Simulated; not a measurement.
# Si2CrO4, a composed functional: a self-consistent calculation at fixed positions

Program: an electronic-structure code (development build), plane waves with its own PAW datasets. The cell is a known structure type with other elements put in, at an estimated volume. It was generated, and needn't be a real material.

## Input

Lengths are in Å, energies in eV and positions fractional. Keys for the starting density, mixing and convergence are left out.

```yaml
crystal:
  lattice:
    - [0.0, 3.38728195, 0.0]
    - [3.38728195, 0.0, 0.0]
    - [1.69364097, 1.69364097, -5.49430384]
  atoms:
    - { symbol: Si, position: [0.355, 0.355, 0.29] }
    - { symbol: Si, position: [0.645, 0.645, 0.71] }
    - { symbol: Cr, position: [0.0, 0.0, 0.0] }
    - { symbol: O, position: [0.5, 0.0, 0.0] }
    - { symbol: O, position: [0.0, 0.5, 0.0] }
    - { symbol: O, position: [0.152, 0.152, 0.696] }
    - { symbol: O, position: [0.848, 0.848, 0.304] }
kpoints:
  mp_grid: { grid: [6, 6, 4], shift: [0.5, 0.5, 0.0] }
magnetization:
  spin_polarized: false
scf:
  occupations: { method: fermi_dirac, width: 0.0818 }
  lower_state_search: "off"
hamiltonian:
  pseudopotentials: { kind: paw }
  xc: { exchange: { rpbe: 0.22, rpw86: 0.78 }, correlation: pbesol }
basis:
  ecutwfc: 420
```

## Result

- Free energy: -6982.1346 eV per cell, -997.4478 eV per atom (its zero depends on the PAW datasets)
- Energy extrapolated to zero smearing: -6982.0932 eV per cell
- Valence electrons: 46
- k-points at the start of the run: 45
- Spin: not polarised

Electrons near each atom are the smooth valence density's integral over a sphere (radii in Å: Si 1.40, Cr 1.40, O 0.95). The spheres may overlap, only waves up to 11 Å⁻¹ are summed, and the values aren't ionic charges.

| Atom | Electrons |
|---|---|
| Si 1 | 3.04 |
| Si 2 | 3.04 |
| Cr 3 | 18.55 |
| O 4 | 6.04 |
| O 5 | 6.04 |
| O 6 | 5.82 |
| O 7 | 5.82 |

Long-wave Fourier components of the smooth valence density, as its integral over the cell times exp(-iG·r), in electrons:

| h k l | d, Å | Re | Im |
|---|---|---|---|
| 0 0 1 | 5.494 | 18.1 | 0.00 |
| 0 1 0 | 3.237 | 13.7 | 0.00 |
| 0 1 1 | 3.237 | 13.7 | 0.00 |
| 1 0 0 | 3.237 | 13.7 | 0.00 |
| 1 0 1 | 3.237 | 13.7 | 0.00 |
| 0 0 2 | 2.747 | 9.34 | 0.00 |
| 0 1 2 | 2.487 | 1.59 | 0.00 |
| 0 1 -1 | 2.487 | 1.59 | 0.00 |
| 1 0 2 | 2.487 | 1.59 | 0.00 |
| 1 0 -1 | 2.487 | 1.59 | 0.00 |
| 1 1 1 | 2.395 | 8.70 | 0.00 |
| 1 -1 0 | 2.395 | 8.70 | 0.00 |
| 1 1 0 | 2.196 | -2.06 | 0.00 |
| 1 1 2 | 2.196 | -2.06 | 0.00 |

This state isn't known to be the ground state.
